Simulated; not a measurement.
# Zn2CaSb2, a composed functional: a self-consistent calculation at fixed positions

Program: an electronic-structure code (development build), plane waves with its own PAW datasets. The cell is strained, with displaced atoms. It was generated, and needn't be a real material.

## Input

Lengths are in Å, energies in eV and positions fractional. Keys for the starting density, mixing and convergence are left out.

```yaml
crystal:
  lattice:
    - [4.476531, -0.041982, -0.105665]
    - [-2.274623, 3.976569, 0.132961]
    - [-0.177592, 0.155506, 7.386686]
  atoms:
    - { symbol: Zn, position: [0.303508, 0.658892, 0.637983] }
    - { symbol: Zn, position: [0.643465, 0.325924, 0.369272] }
    - { symbol: Ca, position: [0.015487, 0.994471, 0.00038] }
    - { symbol: Sb, position: [0.345623, 0.67213, 0.248138] }
    - { symbol: Sb, position: [0.6915, 0.350614, 0.732072] }
kpoints:
  mp_grid: { grid: [5, 5, 3], shift: [0.0, 0.5, 0.5] }
magnetization:
  spin_polarized: false
scf:
  occupations: { method: fermi_dirac, width: 0.1453 }
  lower_state_search: "off"
hamiltonian:
  pseudopotentials: { kind: paw }
  xc: { exchange: slater, correlation: lyp }
basis:
  ecutwfc: 420
```

## Result

- Free energy: -20728.4457 eV per cell, -4145.6891 eV per atom (its zero depends on the PAW datasets)
- Energy extrapolated to zero smearing: -20728.4283 eV per cell
- Valence electrons: 64
- k-points at the start of the run: 38
- Spin: not polarised

Electrons near each atom are the smooth valence density's integral over a sphere (radii in Å: Zn 1.40, Ca 1.40, Sb 1.40). The spheres may overlap, only waves up to 11 Å⁻¹ are summed, and the values aren't ionic charges.

| Atom | Electrons |
|---|---|
| Zn 1 | 11.19 |
| Zn 2 | 11.17 |
| Ca 3 | 8.43 |
| Sb 4 | 13.21 |
| Sb 5 | 13.26 |

Long-wave Fourier components of the smooth valence density, as its integral over the cell times exp(-iG·r), in electrons:

| h k l | d, Å | Re | Im |
|---|---|---|---|
| 0 0 1 | 7.376 | -7.43 | 0.21 |
| 0 1 0 | 3.953 | -14.3 | 0.62 |
| 1 -1 0 | 3.921 | -13.9 | -1.56 |
| 1 0 0 | 3.864 | -12.2 | -0.99 |
| 0 0 2 | 3.688 | -16.1 | -2.49 |
| 1 -1 -1 | 3.554 | 7.14 | 3.55 |
| 0 1 1 | 3.544 | 18.2 | -0.09 |
| 1 0 -1 | 3.453 | 17.9 | -4.93 |
| 0 1 -1 | 3.426 | 7.70 | 3.65 |
| 1 0 1 | 3.394 | 6.50 | 2.80 |
| 1 -1 1 | 3.377 | 18.0 | -1.02 |
| 1 -1 -2 | 2.773 | 2.26 | -4.40 |
| 0 1 2 | 2.753 | 27.2 | 0.58 |
| 1 0 -2 | 2.696 | 25.2 | 1.20 |

This state isn't known to be the ground state.
